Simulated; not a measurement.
# Cl5Ga2, PBE: a self-consistent calculation at fixed positions

Program: an electronic-structure code (development build), plane waves with its own PAW datasets. The cell is a crystal's, with a point defect. It was generated, and needn't be a real material.

## Input

Lengths are in Å, energies in eV and positions fractional. Keys for the starting density, mixing and convergence are left out.

```yaml
crystal:
  lattice:
    - [-0.009864, 7.047972, -0.023223]
    - [6.099002, -3.532582, 0.014415]
    - [-1.906054, 3.546061, -5.836023]
  atoms:
    - { symbol: Cl, position: [0.744678, 0.006064, 0.99916] }
    - { symbol: Cl, position: [0.267632, 0.002851, 0.990312] }
    - { symbol: Cl, position: [0.690938, 0.821603, 0.438385] }
    - { symbol: Cl, position: [0.178717, 0.54868, 0.186858] }
    - { symbol: Cl, position: [0.811854, 0.443531, 0.803878] }
    - { symbol: Ga, position: [0.339647, 0.90642, 0.226545] }
    - { symbol: Ga, position: [0.662672, 0.085984, 0.768405] }
kpoints:
  mp_grid: { grid: [3, 3, 3], shift: [0.0, 0.0, 0.5] }
magnetization:
  spin_polarized: false
scf:
  occupations: { method: fermi_dirac }
  lower_state_search: "off"
hamiltonian:
  pseudopotentials: { kind: paw }
  xc: pbe
basis:
  ecutwfc: 420
```

## Result

- Free energy: -12969.6887 eV per cell, -1852.8127 eV per atom (its zero depends on the PAW datasets)
- Energy extrapolated to zero smearing: -12969.6285 eV per cell
- Valence electrons: 61
- k-points at the start of the run: 14
- Spin: not polarised

Electrons near each atom are the smooth valence density's integral over a sphere (radii in Å: Cl 1.28, Ga 1.40). The spheres may overlap, only waves up to 11 Å⁻¹ are summed, and the values aren't ionic charges.

| Atom | Electrons |
|---|---|
| Cl 1 | 6.20 |
| Cl 2 | 6.20 |
| Cl 3 | 6.21 |
| Cl 4 | 6.23 |
| Cl 5 | 6.23 |
| Ga 6 | 12.02 |
| Ga 7 | 12.34 |

Long-wave Fourier components of the smooth valence density, as its integral over the cell times exp(-iG·r), in electrons:

| h k l | d, Å | Re | Im |
|---|---|---|---|
| 0 0 1 | 5.823 | 13.3 | -1.71 |
| 0 1 0 | 5.792 | 22.1 | 5.15 |
| 1 -1 1 | 5.757 | -10.1 | -5.09 |
| 1 0 0 | 5.724 | -10.2 | 5.64 |
| 1 0 1 | 5.037 | -24.5 | -4.66 |
| 1 -1 0 | 5.018 | -24.4 | 4.60 |
| 0 1 -1 | 4.947 | -9.39 | -4.34 |
| 0 1 1 | 3.587 | 20.4 | -3.95 |
| 1 -1 2 | 3.544 | 22.8 | 4.84 |
| 2 -1 1 | 3.524 | 23.6 | 0.27 |
| 1 -2 1 | 3.524 | -6.12 | -0.39 |
| 1 0 -1 | 3.522 | 22.5 | -4.55 |
| 1 1 0 | 3.515 | -5.28 | 0.36 |
| 1 0 2 | 3.053 | -4.66 | 1.20 |

This state isn't known to be the ground state.
